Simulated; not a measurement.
# I4Tl2Ag2, r2SCAN: a self-consistent calculation at fixed positions

Program: an electronic-structure code (development build), plane waves with its own PAW datasets. The cell matches entry 1509391 of the Crystallography Open Database, at 1.031 times its volume per atom.

## Input

Lengths are in Å, energies in eV and positions fractional. Keys for the starting density, mixing and convergence are left out.

```yaml
crystal:
  lattice:
    - [-4.212908, 4.212908, 3.86941]
    - [4.212908, -4.212908, 3.86941]
    - [4.212908, 4.212908, -3.86941]
  atoms:
    - { symbol: I, position: [0.682, 0.182, 0.864] }
    - { symbol: I, position: [0.182, 0.318, 0.5] }
    - { symbol: I, position: [0.318, 0.818, 0.136] }
    - { symbol: I, position: [0.818, 0.682, 0.5] }
    - { symbol: Tl, position: [0.25, 0.25, 0.0] }
    - { symbol: Tl, position: [0.75, 0.75, 0.0] }
    - { symbol: Ag, position: [0.25, 0.75, 0.5] }
    - { symbol: Ag, position: [0.75, 0.25, 0.5] }
kpoints:
  mp_grid: { grid: [3, 3, 3], shift: [0.5, 0.5, 0.5] }
magnetization:
  spin_polarized: false
scf:
  occupations: { method: fermi_dirac }
  lower_state_search: "off"
hamiltonian:
  pseudopotentials: { kind: paw }
  xc: r2scan
basis:
  ecutwfc: 500
```

## Result

- Free energy: -68241.4260 eV per cell, -8530.1783 eV per atom (its zero depends on the PAW datasets)
- Energy extrapolated to zero smearing: -68241.4260 eV per cell
- Valence electrons: 132
- k-points at the start of the run: 6
- Spin: not polarised

Electrons near each atom are the smooth valence density's integral over a sphere (radii in Å: I 1.40, Tl 1.40, Ag 1.40). The spheres may overlap, only waves up to 11 Å⁻¹ are summed, and the values aren't ionic charges.

| Atom | Electrons |
|---|---|
| I 1 | 15.09 |
| I 2 | 15.09 |
| I 3 | 15.09 |
| I 4 | 15.09 |
| Tl 5 | 11.12 |
| Tl 6 | 11.12 |
| Ag 7 | 17.93 |
| Ag 8 | 17.93 |

Long-wave Fourier components of the smooth valence density, as its integral over the cell times exp(-iG·r), in electrons:

| h k l | d, Å | Re | Im |
|---|---|---|---|
| 0 0 1 | 5.958 | -22.5 | 0.00 |
| 1 -1 0 | 5.958 | -22.5 | 0.00 |
| 1 -1 1 | 4.213 | 15.0 | 0.00 |
| 1 -1 -1 | 4.213 | 15.0 | 0.00 |
| 1 1 -1 | 3.869 | 2.29 | 0.00 |
| 0 1 1 | 3.388 | 30.6 | 0.00 |
| 0 1 -2 | 3.388 | -30.6 | 0.00 |
| 1 0 1 | 3.388 | -30.6 | 0.00 |
| 1 0 -2 | 3.388 | 30.6 | 0.00 |
| 1 -2 0 | 3.388 | -30.6 | 0.00 |
| 1 -2 1 | 3.388 | 30.6 | 0.00 |
| 2 -1 0 | 3.388 | 30.6 | 0.00 |
| 2 -1 -1 | 3.388 | -30.6 | 0.00 |
| 0 2 -1 | 3.245 | 4.32 | 0.00 |

This state isn't known to be the ground state.
